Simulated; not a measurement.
# FeSnRu2, r2SCAN: a self-consistent calculation at fixed positions

Program: an electronic-structure code (development build), plane waves with its own PAW datasets. The cell is strained, with displaced atoms. It was generated, and needn't be a real material.

## Input

Lengths are in Å, energies in eV and positions fractional. Keys for the starting density, mixing and convergence are left out.

```yaml
crystal:
  lattice:
    - [0.008424, 2.997252, 3.059421]
    - [3.24528, -0.01859, 3.086434]
    - [3.178974, 2.95796, 0.047716]
  atoms:
    - { symbol: Fe, position: [0.975409, 0.011795, 0.003122] }
    - { symbol: Sn, position: [0.522459, 0.489745, 0.496159] }
    - { symbol: Ru, position: [0.247964, 0.256248, 0.240943] }
    - { symbol: Ru, position: [0.758622, 0.760103, 0.742653] }
kpoints:
  mp_grid: { grid: [5, 5, 5], shift: [0.0, 0.0, 0.5] }
magnetization:
  spin_polarized: false
scf:
  occupations: { method: fermi_dirac }
  lower_state_search: "off"
hamiltonian:
  pseudopotentials: { kind: paw }
  xc: r2scan
basis:
  ecutwfc: 500
```

## Result

- Free energy: -22304.3702 eV per cell, -5576.0925 eV per atom (its zero depends on the PAW datasets)
- Energy extrapolated to zero smearing: -22304.3015 eV per cell
- Valence electrons: 62
- k-points at the start of the run: 63
- Spin: not polarised

Electrons near each atom are the smooth valence density's integral over a sphere (radii in Å: Fe 1.40, Sn 1.40, Ru 1.40). The spheres may overlap, only waves up to 11 Å⁻¹ are summed, and the values aren't ionic charges.

| Atom | Electrons |
|---|---|
| Fe 1 | 15.76 |
| Sn 2 | 12.69 |
| Ru 3 | 15.28 |
| Ru 4 | 15.28 |

Long-wave Fourier components of the smooth valence density, as the integral over the cell of the density times exp(-iG·r), in electrons:

| h k l | d, Å | Re | Im |
|---|---|---|---|
| 0 1 0 | 3.594 | 3.43 | -1.55 |
| 1 1 1 | 3.567 | 2.03 | 1.28 |
| 1 0 0 | 3.556 | 3.88 | 3.22 |
| 0 0 1 | 3.495 | 3.32 | -0.46 |
| 0 1 1 | 3.207 | -0.11 | -0.35 |
| 1 1 0 | 3.048 | 0.23 | 1.72 |
| 1 0 1 | 2.986 | 0.18 | -0.01 |
| 1 2 1 | 2.236 | 28.9 | -1.03 |
| 1 -1 0 | 2.206 | 28.1 | 1.30 |
| 1 0 -1 | 2.183 | 27.9 | -0.33 |
| 1 1 2 | 2.165 | 27.8 | 0.61 |
| 2 1 1 | 2.141 | 27.1 | 0.30 |
| 0 1 -1 | 2.126 | 27.1 | -1.56 |
| 0 2 1 | 1.933 | 2.74 | -2.11 |

This state isn't known to be the ground state. Spin polarisation was switched off, and a magnetic state may lie much lower.
